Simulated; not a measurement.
# CdSbPt, PBEsol: a self-consistent calculation at fixed positions

Program: an electronic-structure code (development build), plane waves with its own PAW datasets. The cell is a known structure type with other elements put in, then strained and with its atoms displaced. It was generated, and needn't be a real material.

## Input

Lengths are in Å, energies in eV and positions fractional. Keys for the starting density, mixing and convergence are left out.

```yaml
crystal:
  lattice:
    - [0.023636, 3.04364, 3.213271]
    - [3.142486, 0.062162, 3.174745]
    - [3.12383, 2.986457, 0.080819]
  atoms:
    - { symbol: Cd, position: [0.453364, 0.505564, 0.507048] }
    - { symbol: Sb, position: [0.994727, 0.96435, 0.933384] }
    - { symbol: Pt, position: [0.339632, 0.247624, 0.269917] }
kpoints:
  mp_grid: { grid: [5, 5, 5], shift: [0.5, 0.0, 0.0] }
magnetization:
  spin_polarized: false
scf:
  occupations: { method: fermi_dirac }
  lower_state_search: "off"
hamiltonian:
  pseudopotentials: { kind: paw }
  xc: pbesol
basis:
  ecutwfc: 420
```

## Result

- Free energy: -26974.6772 eV per cell, -8991.5591 eV per atom (its zero depends on the PAW datasets)
- Energy extrapolated to zero smearing: -26974.6567 eV per cell
- Valence electrons: 53
- k-points at the start of the run: 63
- Spin: not polarised

Electrons near each atom are the smooth valence density's integral over a sphere (radii in Å: Cd 1.40, Sb 1.40, Pt 1.40). The spheres may overlap, only waves up to 11 Å⁻¹ are summed, and the values aren't ionic charges.

| Atom | Electrons |
|---|---|
| Cd 1 | 19.28 |
| Sb 2 | 13.47 |
| Pt 3 | 17.60 |

Long-wave Fourier components of the smooth valence density, as its integral over the cell times exp(-iG·r), in electrons:

| h k l | d, Å | Re | Im |
|---|---|---|---|
| 1 1 1 | 3.624 | 1.20 | 13.0 |
| 1 0 0 | 3.589 | -10.9 | -14.6 |
| 0 1 0 | 3.527 | -4.87 | -9.68 |
| 0 0 1 | 3.500 | -7.21 | -7.56 |
| 1 1 0 | 3.152 | 12.6 | 11.8 |
| 0 1 1 | 3.121 | 9.83 | 5.63 |
| 1 0 1 | 2.982 | 12.6 | 14.0 |
| 1 2 1 | 2.233 | 20.4 | 2.43 |
| 2 1 1 | 2.209 | 16.5 | 2.26 |
| 1 0 -1 | 2.203 | 22.5 | -2.18 |
| 1 1 2 | 2.158 | 17.8 | 2.22 |
| 1 -1 0 | 2.155 | 21.8 | -1.89 |
| 0 1 -1 | 2.125 | 23.0 | -0.13 |
| 2 2 1 | 1.917 | -10.0 | -1.43 |

This state isn't known to be the ground state.
